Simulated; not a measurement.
# S4Cs2Fe2PtTe2, r2SCAN: a self-consistent calculation at fixed positions

Program: an electronic-structure code (development build), plane waves with its own PAW datasets. The cell is a stack of two films. It was generated, and needn't be a real material.

## Input

Lengths are in Å, energies in eV and positions fractional. Keys for the starting density, mixing and convergence are left out.

```yaml
crystal:
  lattice:
    - [5.164258, 0.004348, 0.012739]
    - [0.005762, 6.869017, 0.004317]
    - [0.020745, 0.005305, 8.470896]
  atoms:
    - { symbol: S, position: [0.170427, 0.806506, 0.352332], spin: 0.0 }
    - { symbol: S, position: [0.168417, 0.323318, 0.354823], spin: 0.0 }
    - { symbol: Cs, position: [0.661405, 0.065537, 0.114844], spin: 0.0 }
    - { symbol: Cs, position: [0.684765, 0.057583, 0.598148], spin: 0.0 }
    - { symbol: Fe, position: [0.405095, 0.558462, 0.356223], spin: 4.0 }
    - { symbol: Fe, position: [0.920428, 0.56846, 0.35117], spin: -4.0 }
    - { symbol: S, position: [0.671145, 0.567996, 0.577273], spin: 0.0 }
    - { symbol: S, position: [0.6689, 0.56889, 0.140942], spin: 0.0 }
    - { symbol: Pt, position: [0.066468, 0.9182, 0.870501], spin: 0.0 }
    - { symbol: Te, position: [0.318061, 0.241647, 0.874537], spin: 0.0 }
    - { symbol: Te, position: [0.795606, 0.581151, 0.867593], spin: 0.0 }
kpoints:
  mp_grid: { grid: [4, 3, 2], shift: [0.5, 0.5, 0.0] }
magnetization:
  spin_polarized: true
scf:
  occupations: { method: fermi_dirac }
hamiltonian:
  pseudopotentials: { kind: paw }
  xc: r2scan
basis:
  ecutwfc: 500
```

## Result

- Free energy: -50497.0206 eV per cell, -4590.6382 eV per atom (its zero depends on the PAW datasets)
- Energy extrapolated to zero smearing: -50496.9644 eV per cell
- Valence electrons: 124
- k-points at the start of the run: 12
- Spin: collinear
- Total spin moment of the cell: about -0.3 μB

Electrons near each atom are the smooth valence density's integral over a sphere (radii in Å: S 1.32, Cs 1.40, Fe 1.40, Pt 1.40, Te 1.40). The spheres may overlap, only waves up to 11 Å⁻¹ are summed, and the values aren't ionic charges. The spin moments are the program's own, from other spheres that don't overlap.

| Atom | Electrons | Spin moment, μB |
|---|---|---|
| S 1 | 5.58 | 0.01 |
| S 2 | 5.62 | 0.02 |
| Cs 3 | 6.76 | -0.03 |
| Cs 4 | 6.73 | -0.01 |
| Fe 5 | 16.24 | 2.81 |
| Fe 6 | 16.22 | -2.78 |
| S 7 | 5.41 | 0.02 |
| S 8 | 5.55 | 0.02 |
| Pt 9 | 16.94 | -0.11 |
| Te 10 | 14.15 | -0.19 |
| Te 11 | 14.06 | 0.05 |

Long-wave Fourier components of the smooth valence density, as its integral over the cell times exp(-iG·r), in electrons:

| h k l | d, Å | Re | Im |
|---|---|---|---|
| 0 0 1 | 8.471 | 5.09 | -1.40 |
| 0 1 0 | 6.869 | -21.4 | 11.4 |
| 0 1 1 | 5.339 | 27.0 | 16.5 |
| 0 1 -1 | 5.332 | 10.3 | -30.7 |
| 1 0 0 | 5.164 | 7.36 | 3.58 |
| 1 0 1 | 4.419 | 3.44 | 5.33 |
| 1 0 -1 | 4.400 | 6.93 | -5.94 |
| 0 0 2 | 4.235 | -7.27 | 53.6 |
| 1 1 0 | 4.131 | -6.24 | 1.87 |
| 1 -1 0 | 4.125 | 19.4 | -25.6 |
| 1 1 1 | 3.720 | -1.09 | -5.29 |
| 1 -1 1 | 3.713 | 31.6 | -3.81 |
| 1 1 -1 | 3.706 | -6.97 | 0.67 |
| 1 -1 -1 | 3.704 | -5.23 | -33.2 |

This state isn't known to be the ground state.
